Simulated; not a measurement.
# Cd2CaLa2, a composed functional: a self-consistent calculation at fixed positions

Program: an electronic-structure code (development build), plane waves with its own PAW datasets. The cell is a known structure type with other elements put in, at an estimated volume. It was generated, and needn't be a real material.

## Input

Lengths are in Å, energies in eV and positions fractional. Keys for the starting density, mixing and convergence are left out.

```yaml
crystal:
  lattice:
    - [2.285913, 3.959316, 0.0]
    - [-2.285913, 3.959316, 0.0]
    - [0.0, 0.0, 7.515666]
  atoms:
    - { symbol: Cd, position: [0.3333, 0.3334, 0.6369] }
    - { symbol: Cd, position: [0.6667, 0.6666, 0.3631] }
    - { symbol: Ca, position: [0.0, 0.0, 0.0] }
    - { symbol: La, position: [0.3333, 0.3334, 0.2405] }
    - { symbol: La, position: [0.6667, 0.6666, 0.7595] }
kpoints:
  mp_grid: { grid: [5, 5, 3], shift: [0.0, 0.0, 0.0] }
magnetization:
  spin_polarized: false
scf:
  occupations: { method: fermi_dirac }
  lower_state_search: "off"
hamiltonian:
  pseudopotentials: { kind: paw }
  xc: { exchange: slater, correlation: none }
basis:
  ecutwfc: 420
```

## Result

- Free energy: -29564.2953 eV per cell, -5912.8591 eV per atom (its zero depends on the PAW datasets)
- Energy extrapolated to zero smearing: -29564.2108 eV per cell
- Valence electrons: 72
- k-points at the start of the run: 24
- Spin: not polarised

Electrons near each atom are the smooth valence density's integral over a sphere (radii in Å: Cd 1.40, Ca 1.40, La 1.40). The spheres may overlap, only waves up to 11 Å⁻¹ are summed, and the values aren't ionic charges.

| Atom | Electrons |
|---|---|
| Cd 1 | 19.04 |
| Cd 2 | 19.04 |
| Ca 3 | 8.64 |
| La 4 | 8.41 |
| La 5 | 8.41 |

Long-wave Fourier components of the smooth valence density, as its integral over the cell times exp(-iG·r), in electrons:

| h k l | d, Å | Re | Im |
|---|---|---|---|
| 0 0 1 | 7.516 | -14.4 | 0.00 |
| 0 1 0 | 3.959 | -14.7 | 0.00 |
| 1 0 0 | 3.959 | -14.7 | 0.00 |
| 1 1 0 | 3.959 | -14.7 | 0.00 |
| 0 0 2 | 3.758 | -8.89 | 0.00 |
| 0 1 1 | 3.503 | 26.3 | 0.00 |
| 0 1 -1 | 3.503 | 4.77 | 0.00 |
| 1 0 1 | 3.503 | 26.2 | 0.00 |
| 1 0 -1 | 3.503 | 4.75 | 0.00 |
| 1 1 1 | 3.503 | 4.75 | 0.00 |
| 1 1 -1 | 3.503 | 26.2 | 0.00 |
| 0 1 2 | 2.726 | -11.7 | 0.00 |
| 0 1 -2 | 2.726 | 32.2 | 0.00 |
| 1 0 2 | 2.726 | -11.7 | 0.00 |

This state isn't known to be the ground state.
